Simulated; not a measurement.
# Ga10Pd2, PBE: a self-consistent calculation at fixed positions

Program: an electronic-structure code (development build), plane waves with its own PAW datasets. The cell is a slab in vacuum. It was generated, and needn't be a real material.

## Input

Lengths are in Å, energies in eV and positions fractional. Keys for the starting density, mixing and convergence are left out.

```yaml
crystal:
  lattice:
    - [6.589302, 0.0, 0.0]
    - [-2.900025, -5.737528, 0.0]
    - [0.0, 0.0, 21.29944204]
  atoms:
    - { symbol: Ga, position: [0.110899, 0.836499, 0.4708305] }
    - { symbol: Ga, position: [0.733802, 0.115309, 0.60092851] }
    - { symbol: Pd, position: [0.284773, 0.184904, 0.41104967] }
    - { symbol: Pd, position: [0.933175, 0.47199, 0.53507801] }
    - { symbol: Ga, position: [0.530014, 0.408366, 0.59854516] }
    - { symbol: Ga, position: [0.599015, 0.13018, 0.47794624] }
    - { symbol: Ga, position: [0.156448, 0.230133, 0.52780508] }
    - { symbol: Ga, position: [0.814386, 0.94442, 0.39907149] }
    - { symbol: Ga, position: [0.619228, 0.553136, 0.4712095] }
    - { symbol: Ga, position: [0.937879, 0.832229, 0.59871751] }
    - { symbol: Ga, position: [0.411422, 0.726242, 0.53696825] }
    - { symbol: Ga, position: [0.057016, 0.433731, 0.41701244] }
kpoints:
  mp_grid: { grid: [3, 3, 1], shift: [0.0, 0.0, 0.0] }
magnetization:
  spin_polarized: false
scf:
  occupations: { method: fermi_dirac }
  lower_state_search: "off"
hamiltonian:
  pseudopotentials: { kind: paw }
  xc: pbe
efield:
  axis: 3
  dipole_correction: true
basis:
  ecutwfc: 420
```

## Result

- Free energy: -51774.5658 eV per cell, -4314.5472 eV per atom (its zero depends on the PAW datasets)
- Energy extrapolated to zero smearing: -51774.4513 eV per cell
- Valence electrons: 166
- k-points at the start of the run: 5
- Spin: not polarised

Electrons near each atom are the smooth valence density's integral over a sphere (radii in Å: Ga 1.40, Pd 1.40). The spheres may overlap, only waves up to 11 Å⁻¹ are summed, and the values aren't ionic charges.

| Atom | Electrons |
|---|---|
| Ga 1 | 12.17 |
| Ga 2 | 11.89 |
| Pd 3 | 17.30 |
| Pd 4 | 17.50 |
| Ga 5 | 11.82 |
| Ga 6 | 12.02 |
| Ga 7 | 12.02 |
| Ga 8 | 11.76 |
| Ga 9 | 12.02 |
| Ga 10 | 11.77 |
| Ga 11 | 11.96 |
| Ga 12 | 11.82 |

Long-wave Fourier components of the smooth valence density, as the integral over the cell of the density times exp(-iG·r), in electrons:

| h k l | d, Å | Re | Im |
|---|---|---|---|
| 0 0 1 | 21.299 | -149 | 1.75 |
| 0 0 2 | 10.650 | 104 | -2.23 |
| 0 0 3 | 7.100 | -47.8 | 1.09 |
| 1 0 0 | 5.881 | 12.2 | 7.01 |
| 0 1 0 | 5.737 | -1.72 | -16.7 |
| 1 0 1 | 5.669 | -22.4 | -8.57 |
| 1 0 -1 | 5.669 | 1.33 | -0.35 |
| 1 -1 0 | 5.542 | 9.11 | -6.42 |
| 0 1 1 | 5.540 | -0.15 | 8.53 |
| 0 1 -1 | 5.540 | 7.86 | 19.4 |
| 1 -1 1 | 5.364 | -3.04 | 1.53 |
| 1 -1 -1 | 5.364 | -7.87 | 11.2 |
| 0 0 4 | 5.325 | 0.27 | 0.88 |
| 1 0 2 | 5.148 | 24.8 | 4.05 |

This state isn't known to be the ground state.
